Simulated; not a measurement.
# Cd2Cl4, PBE: a self-consistent calculation at fixed positions

Program: an electronic-structure code (development build), plane waves with its own PAW datasets. The cell is a known structure type with other elements put in, then strained and with its atoms displaced. It was generated, and needn't be a real material.

## Input

Lengths are in Å, energies in eV and positions fractional. Keys for the starting density, mixing and convergence are left out.

```yaml
crystal:
  lattice:
    - [3.744895, -0.011608, -0.000403]
    - [-1.8825, 3.256032, -0.001787]
    - [-0.001299, -0.007401, 12.111837]
  atoms:
    - { symbol: Cd, position: [0.315405, 0.626401, 0.011862] }
    - { symbol: Cd, position: [0.668253, 0.345037, 0.491252] }
    - { symbol: Cl, position: [0.423135, 0.764491, 0.394039] }
    - { symbol: Cl, position: [0.659454, 0.261317, 0.869091] }
    - { symbol: Cl, position: [0.03772, 0.058035, 0.617275] }
    - { symbol: Cl, position: [0.055537, 0.063783, 0.124175] }
kpoints:
  mp_grid: { grid: [6, 6, 2], shift: [0.0, 0.5, 0.5] }
magnetization:
  spin_polarized: false
scf:
  occupations: { method: fermi_dirac }
  lower_state_search: "off"
hamiltonian:
  pseudopotentials: { kind: paw }
  xc: pbe
basis:
  ecutwfc: 420
```

## Result

- Free energy: -20832.3406 eV per cell, -3472.0568 eV per atom (its zero depends on the PAW datasets)
- Energy extrapolated to zero smearing: -20832.3406 eV per cell
- Valence electrons: 68
- k-points at the start of the run: 36
- Spin: not polarised

Electrons near each atom are the smooth valence density's integral over a sphere (radii in Å: Cd 1.40, Cl 1.28). The spheres may overlap, only waves up to 11 Å⁻¹ are summed, and the values aren't ionic charges.

| Atom | Electrons |
|---|---|
| Cd 1 | 18.69 |
| Cd 2 | 18.86 |
| Cl 3 | 6.38 |
| Cl 4 | 6.15 |
| Cl 5 | 6.23 |
| Cl 6 | 6.30 |

Long-wave Fourier components of the smooth valence density, as its integral over the cell times exp(-iG·r), in electrons:

| h k l | d, Å | Re | Im |
|---|---|---|---|
| 0 0 1 | 12.112 | -0.95 | -1.87 |
| 0 0 2 | 6.056 | 36.7 | -0.83 |
| 0 0 3 | 4.037 | -2.44 | -6.94 |
| 1 -1 0 | 3.254 | -9.01 | 2.13 |
| 0 1 0 | 3.250 | -10.5 | -4.54 |
| 1 0 0 | 3.236 | -10.6 | -1.44 |
| 1 -1 1 | 3.143 | 4.09 | 20.6 |
| 1 -1 -1 | 3.142 | -3.22 | 21.2 |
| 0 1 -1 | 3.140 | -7.49 | 15.0 |
| 0 1 1 | 3.138 | 2.48 | 16.3 |
| 1 0 -1 | 3.127 | 6.23 | -22.7 |
| 1 0 1 | 3.126 | -1.61 | -20.0 |
| 0 0 4 | 3.028 | 12.5 | -0.68 |
| 1 -1 2 | 2.867 | -7.49 | -9.62 |

This state isn't known to be the ground state.
